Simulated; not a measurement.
# Fe2K2S4, PBEsol with spin-orbit coupling: a self-consistent calculation at fixed positions

Program: an electronic-structure code (development build), plane waves with its own PAW datasets. The cell matches entry 1008338 of the Crystallography Open Database, at 0.969 times its volume per atom.

## Input

Lengths are in Å, energies in eV and positions fractional. Keys for the starting density, mixing and convergence are left out.

```yaml
crystal:
  lattice:
    - [3.50481013, 5.59216105, 0.0]
    - [3.50481013, -5.59216105, 0.0]
    - [2.10260902, 0.0, -4.90576447]
  atoms:
    - { symbol: Fe, position: [0.99668, 0.00332, 0.75], spin: 4, spin_axis: [0.39394, 0.0, -0.91914] }
    - { symbol: Fe, position: [0.00332, 0.99668, 0.25], spin: -4, spin_axis: [0.39394, 0.0, -0.91914] }
    - { symbol: K, position: [0.3572, 0.6428, 0.75] }
    - { symbol: K, position: [0.6428, 0.3572, 0.25] }
    - { symbol: S, position: [0.3058, 0.0862, 0.8932] }
    - { symbol: S, position: [0.9138, 0.6942, 0.6068] }
    - { symbol: S, position: [0.6942, 0.9138, 0.1068] }
    - { symbol: S, position: [0.0862, 0.3058, 0.3932] }
kpoints:
  mp_grid: { grid: [3, 3, 4], shift: [0.5, 0.5, 0.5] }
magnetization:
  noncollinear: true
  spin_orbit: true
scf:
  occupations: { method: fermi_dirac, width: 0.0162 }
hamiltonian:
  pseudopotentials: { kind: paw_fr }
  xc: pbesol
basis:
  ecutwfc: 420
```

## Result

- Free energy: -15476.5220 eV per cell, -1934.5652 eV per atom (its zero depends on the PAW datasets)
- Energy extrapolated to zero smearing: -15476.5220 eV per cell
- Valence electrons: 74
- k-points at the start of the run: 24
- Spin: spinor wavefunctions
- Total spin moment of the cell: about (0.0, 0.0, 0.0) μB

Electrons near each atom are the smooth valence density's integral over a sphere (radii in Å: Fe 1.40, K 1.40, S 1.32). The spheres may overlap, only waves up to 11 Å⁻¹ are summed, and the values aren't ionic charges. The spin moments are the program's own, under a smooth weight round each atom that overlaps its neighbours', so an atom can show some of a neighbour's spin and they needn't add up to the total.

| Atom | Electrons | Spin moment (x, y, z), μB |
|---|---|---|
| Fe 1 | 16.05 | 1.01, 0.00, -2.37 |
| Fe 2 | 16.05 | -1.01, 0.00, 2.37 |
| K 3 | 7.82 | 0.00, 0.00, 0.00 |
| K 4 | 7.82 | 0.00, 0.00, 0.00 |
| S 5 | 5.38 | 0.00, 0.00, 0.00 |
| S 6 | 5.38 | 0.00, 0.00, 0.00 |
| S 7 | 5.38 | 0.00, 0.00, 0.00 |
| S 8 | 5.38 | 0.00, 0.00, 0.00 |

Long-wave Fourier components of the smooth valence density, as its integral over the cell times exp(-iG·r), in electrons:

| h k l | d, Å | Re | Im |
|---|---|---|---|
| 1 -1 0 | 5.592 | 28.9 | 0.00 |
| 0 1 0 | 5.583 | 24.3 | 0.00 |
| 1 0 0 | 5.583 | 24.3 | 0.00 |
| 0 1 1 | 4.531 | -4.04 | 0.00 |
| 1 0 1 | 4.531 | 4.04 | 0.00 |
| 1 -1 1 | 3.688 | -3.97 | 0.00 |
| 1 -1 -1 | 3.688 | 3.97 | 0.00 |
| 1 -2 0 | 3.227 | 31.2 | 0.00 |
| 2 -1 0 | 3.227 | 31.2 | 0.00 |
| 1 1 0 | 3.221 | 25.2 | 0.00 |
| 0 1 -1 | 3.185 | 14.8 | 0.00 |
| 1 0 -1 | 3.185 | -14.8 | 0.00 |
| 2 -1 1 | 2.979 | -1.85 | 0.00 |
| 1 -2 -1 | 2.979 | 1.85 | 0.00 |

This state isn't known to be the ground state.
